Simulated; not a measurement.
# Th2H4, CAM-B3LYP: a self-consistent calculation at fixed positions

Program: an electronic-structure code (development build), plane waves with its own PAW datasets. The cell is strained, with displaced atoms. It was generated, and needn't be a real material.

## Input

Lengths are in Å, energies in eV and positions fractional. Keys for the starting density, mixing and convergence are left out.

```yaml
crystal:
  lattice:
    - [0.087723, 4.136205, 5.130806]
    - [2.082813, -1.973143, 2.523752]
    - [2.061465, 2.00633, -2.4793]
  atoms:
    - { symbol: Th, position: [0.989694, 0.978827, 0.971414] }
    - { symbol: Th, position: [0.495588, 0.469638, 0.516927] }
    - { symbol: H, position: [0.369617, 0.874122, 0.13481] }
    - { symbol: H, position: [0.873733, 0.369893, 0.631598] }
    - { symbol: H, position: [0.121286, 0.645063, 0.394436] }
    - { symbol: H, position: [0.632106, 0.125247, 0.876828] }
kpoints:
  mp_grid: { grid: [2, 3, 3], shift: [0, 0, 0] }
magnetization:
  spin_polarized: false
scf:
  occupations: { method: fermi_dirac }
hamiltonian:
  pseudopotentials: { kind: paw }
  xc: cam_b3lyp
basis:
  ecutwfc: 420
```

## Result

The hybrid ran on the mesh above. Its free energy and density were then corrected to a 3×5×5 mesh, by adding the change that a BLYP run showed between the two meshes.

- Free energy: -26608.5111 eV per cell, -4434.7518 eV per atom (its zero depends on the PAW datasets)
- Valence electrons: 28
- k-points at the start of the run: 10
- Spin: not polarised

Electrons near each atom are the smooth valence density's integral over a sphere (radii in Å: Th 1.40, H 0.66). The spheres may overlap, only waves up to 11 Å⁻¹ are summed, and the values aren't ionic charges.

| Atom | Electrons |
|---|---|
| Th 1 | 8.45 |
| Th 2 | 8.43 |
| H 3 | 0.70 |
| H 4 | 0.71 |
| H 5 | 0.71 |
| H 6 | 0.72 |

Long-wave Fourier components of the smooth valence density, as its integral over the cell times exp(-iG·r), in electrons:

| h k l | d, Å | Re | Im |
|---|---|---|---|
| 1 0 0 | 6.429 | 0.05 | 0.36 |
| 0 1 0 | 3.453 | 0.15 | -0.22 |
| 0 0 1 | 3.450 | -0.12 | 1.45 |
| 1 1 0 | 3.240 | 8.56 | 1.80 |
| 2 0 0 | 3.215 | 8.30 | 0.78 |
| 1 0 -1 | 3.174 | 8.14 | 0.04 |
| 0 1 -1 | 3.119 | 7.55 | 0.95 |
| 1 1 -1 | 3.083 | 0.26 | -1.22 |
| 1 0 1 | 2.921 | 4.17 | 0.74 |
| 1 -1 0 | 2.876 | 4.02 | -0.88 |
| 1 -1 1 | 2.593 | 0.03 | 0.99 |
| 2 1 0 | 2.540 | -0.02 | 0.05 |
| 2 1 -1 | 2.532 | 2.42 | 1.01 |
| 2 0 -1 | 2.478 | -0.13 | -0.40 |

This state isn't known to be the ground state.
